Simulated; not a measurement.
# In2ZnTe4, PBE: a self-consistent calculation at fixed positions

Program: an electronic-structure code (development build), plane waves with its own PAW datasets. The cell is a known structure type with other elements put in, at an estimated volume. It was generated, and needn't be a real material.

## Input

Lengths are in Å, energies in eV and positions fractional. Keys for the starting density, mixing and convergence are left out.

```yaml
crystal:
  lattice:
    - [0.0, 6.218489, 0.0]
    - [6.218489, 0.0, 0.0]
    - [3.109245, 3.109245, -6.333063]
  atoms:
    - { symbol: In, position: [0.5, 0.5, 0.0] }
    - { symbol: Zn, position: [0.0, 0.0, 0.0] }
    - { symbol: In, position: [0.75, 0.25, 0.5] }
    - { symbol: Te, position: [0.375, 0.375, 0.75] }
    - { symbol: Te, position: [0.625, 0.125, 0.25] }
    - { symbol: Te, position: [0.875, 0.875, 0.75] }
    - { symbol: Te, position: [0.125, 0.625, 0.25] }
kpoints:
  mp_grid: { grid: [3, 3, 3], shift: [0.0, 0.0, 0.5] }
magnetization:
  spin_polarized: false
scf:
  occupations: { method: fermi_dirac }
  lower_state_search: "off"
hamiltonian:
  pseudopotentials: { kind: paw }
  xc: pbe
basis:
  ecutwfc: 420
```

## Result

- Free energy: -42436.5880 eV per cell, -6062.3697 eV per atom (its zero depends on the PAW datasets)
- Energy extrapolated to zero smearing: -42436.5879 eV per cell
- Valence electrons: 102
- k-points at the start of the run: 6
- Spin: not polarised

Electrons near each atom are the smooth valence density's integral over a sphere (radii in Å: In 1.40, Zn 1.40, Te 1.40). The spheres may overlap, only waves up to 11 Å⁻¹ are summed, and the values aren't ionic charges.

| Atom | Electrons |
|---|---|
| In 1 | 11.58 |
| Zn 2 | 11.13 |
| In 3 | 11.59 |
| Te 4 | 14.18 |
| Te 5 | 14.18 |
| Te 6 | 14.18 |
| Te 7 | 14.18 |

Long-wave Fourier components of the smooth valence density, as its integral over the cell times exp(-iG·r), in electrons:

| h k l | d, Å | Re | Im |
|---|---|---|---|
| 0 0 1 | 6.333 | 10.8 | 0.00 |
| 0 1 1 | 5.582 | -0.16 | 10.7 |
| 0 1 0 | 5.582 | -0.16 | -10.7 |
| 1 0 0 | 5.582 | -0.16 | 10.7 |
| 1 0 1 | 5.582 | -0.16 | -10.7 |
| 1 1 1 | 4.397 | 9.72 | 0.00 |
| 1 -1 0 | 4.397 | 9.72 | 0.00 |
| 1 -1 -1 | 3.612 | 26.6 | -43.5 |
| 1 1 0 | 3.612 | 26.6 | 43.5 |
| 1 1 2 | 3.612 | 26.6 | -43.5 |
| 1 -1 1 | 3.612 | 26.6 | 43.5 |
| 0 1 2 | 3.493 | 0.62 | -8.33 |
| 0 1 -1 | 3.493 | 0.62 | 8.33 |
| 1 0 2 | 3.493 | 0.62 | 8.33 |

This state isn't known to be the ground state.
